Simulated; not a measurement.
# AgMg2La, a composed functional: a self-consistent calculation at fixed positions

Program: an electronic-structure code (development build), plane waves with its own PAW datasets. The cell is a known structure type with other elements put in, at an estimated volume, with no exact symmetry. It was generated, and needn't be a real material.

## Input

Lengths are in Å, energies in eV and positions fractional. Keys for the starting density, mixing and convergence are left out.

```yaml
crystal:
  lattice:
    - [0.10644103, 3.67503189, 3.65983706]
    - [3.66169229, 0.14128926, 3.62498884]
    - [3.7437867, 3.72227707, 0.05919485]
  atoms:
    - { symbol: Ag, position: [0.010105, 0.984602, 0.997696] }
    - { symbol: Mg, position: [0.252205, 0.267034, 0.23668] }
    - { symbol: Mg, position: [0.75732, 0.753407, 0.743889] }
    - { symbol: La, position: [0.48677, 0.508076, 0.495278] }
kpoints:
  mp_grid: { grid: [4, 5, 4], shift: [0.5, 0.5, 0.0] }
magnetization:
  spin_polarized: false
scf:
  occupations: { method: fermi_dirac }
  lower_state_search: "off"
hamiltonian:
  pseudopotentials: { kind: paw }
  xc: { exchange: { b88: 0.49, rpw86: 0.51 }, correlation: pbe }
basis:
  ecutwfc: 420
```

## Result

- Free energy: -17774.2887 eV per cell, -4443.5722 eV per atom (its zero depends on the PAW datasets)
- Energy extrapolated to zero smearing: -17774.2571 eV per cell
- Valence electrons: 50
- k-points at the start of the run: 40
- Spin: not polarised

Electrons near each atom are the smooth valence density's integral over a sphere (radii in Å: Ag 1.40, Mg 1.40, La 1.40). The spheres may overlap, only waves up to 11 Å⁻¹ are summed, and the values aren't ionic charges.

| Atom | Electrons |
|---|---|
| Ag 1 | 18.01 |
| Mg 2 | 8.97 |
| Mg 3 | 8.97 |
| La 4 | 8.31 |

Long-wave Fourier components of the smooth valence density, as its integral over the cell times exp(-iG·r), in electrons:

| h k l | d, Å | Re | Im |
|---|---|---|---|
| 1 1 1 | 4.309 | 9.10 | 0.34 |
| 0 0 1 | 4.216 | 9.43 | 0.06 |
| 1 0 0 | 4.145 | 9.33 | -1.49 |
| 0 1 0 | 4.091 | 8.34 | 1.82 |
| 0 1 1 | 3.646 | 4.10 | 1.53 |
| 1 0 1 | 3.623 | 4.10 | -0.59 |
| 1 1 0 | 3.612 | 4.17 | 2.09 |
| 1 1 2 | 2.639 | 27.7 | 1.36 |
| 2 1 1 | 2.592 | 27.2 | -0.58 |
| 1 2 1 | 2.573 | 26.9 | 0.35 |
| 1 0 -1 | 2.559 | 26.9 | -1.90 |
| 0 1 -1 | 2.526 | 26.5 | -0.95 |
| 1 -1 0 | 2.506 | 26.3 | -0.91 |
| 1 2 2 | 2.236 | 7.02 | 1.44 |

This state isn't known to be the ground state.
